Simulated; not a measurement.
# Ca2In4P4, r2SCAN: a self-consistent calculation at fixed positions

Program: an electronic-structure code (development build), plane waves with its own PAW datasets. The cell is strained, with displaced atoms. It was generated, and needn't be a real material.

## Input

Lengths are in Å, energies in eV and positions fractional. Keys for the starting density, mixing and convergence are left out.

```yaml
crystal:
  lattice:
    - [2.104043, 3.535113, 0.051549]
    - [-1.998782, 3.474341, 0.037466]
    - [0.060954, 0.222439, 17.787376]
  atoms:
    - { symbol: Ca, position: [0.993102, 0.984066, 0.507693] }
    - { symbol: Ca, position: [0.013861, 0.949852, 0.999957] }
    - { symbol: In, position: [0.651021, 0.676355, 0.33097] }
    - { symbol: In, position: [0.336762, 0.357737, 0.827474] }
    - { symbol: In, position: [0.654603, 0.684608, 0.167354] }
    - { symbol: In, position: [0.31183, 0.370893, 0.668252] }
    - { symbol: P, position: [0.34807, 0.302883, 0.391475] }
    - { symbol: P, position: [0.68755, 0.669929, 0.89664] }
    - { symbol: P, position: [0.284445, 0.364519, 0.112954] }
    - { symbol: P, position: [0.659507, 0.692949, 0.603828] }
kpoints:
  mp_grid: { grid: [5, 5, 1], shift: [0.5, 0.5, 0.5] }
magnetization:
  spin_polarized: false
scf:
  occupations: { method: fermi_dirac }
  lower_state_search: "off"
hamiltonian:
  pseudopotentials: { kind: paw }
  xc: r2scan
basis:
  ecutwfc: 500
```

## Result

- Free energy: -29134.4197 eV per cell, -2913.4420 eV per atom (its zero depends on the PAW datasets)
- Energy extrapolated to zero smearing: -29134.4189 eV per cell
- Valence electrons: 92
- k-points at the start of the run: 13
- Spin: not polarised

Electrons near each atom are the smooth valence density's integral over a sphere (radii in Å: Ca 1.40, In 1.40, P 1.39). The spheres may overlap, only waves up to 11 Å⁻¹ are summed, and the values aren't ionic charges.

| Atom | Electrons |
|---|---|
| Ca 1 | 8.40 |
| Ca 2 | 8.39 |
| In 3 | 11.50 |
| In 4 | 11.44 |
| In 5 | 11.54 |
| In 6 | 11.48 |
| P 7 | 4.57 |
| P 8 | 4.53 |
| P 9 | 4.63 |
| P 10 | 4.60 |

Long-wave Fourier components of the smooth valence density, as the integral over the cell of the density times exp(-iG·r), in electrons:

| h k l | d, Å | Re | Im |
|---|---|---|---|
| 0 0 1 | 17.783 | -0.25 | 0.27 |
| 0 0 2 | 8.891 | -3.31 | -1.36 |
| 0 0 3 | 5.928 | -0.12 | 0.74 |
| 0 0 4 | 4.446 | -14.4 | -1.63 |
| 1 0 0 | 3.586 | -9.53 | -1.58 |
| 0 0 5 | 3.557 | 0.82 | 3.26 |
| 1 0 1 | 3.528 | 20.6 | 1.59 |
| 1 0 -1 | 3.503 | -19.4 | -2.35 |
| 1 1 0 | 3.503 | -8.71 | 3.45 |
| 0 1 0 | 3.494 | -10.8 | 5.47 |
| 1 1 1 | 3.453 | -21.8 | 2.62 |
| 0 1 1 | 3.433 | 18.6 | -1.19 |
| 0 1 -1 | 3.424 | -19.7 | 4.56 |
| 1 1 -1 | 3.421 | 21.6 | -1.56 |

This state isn't known to be the ground state.
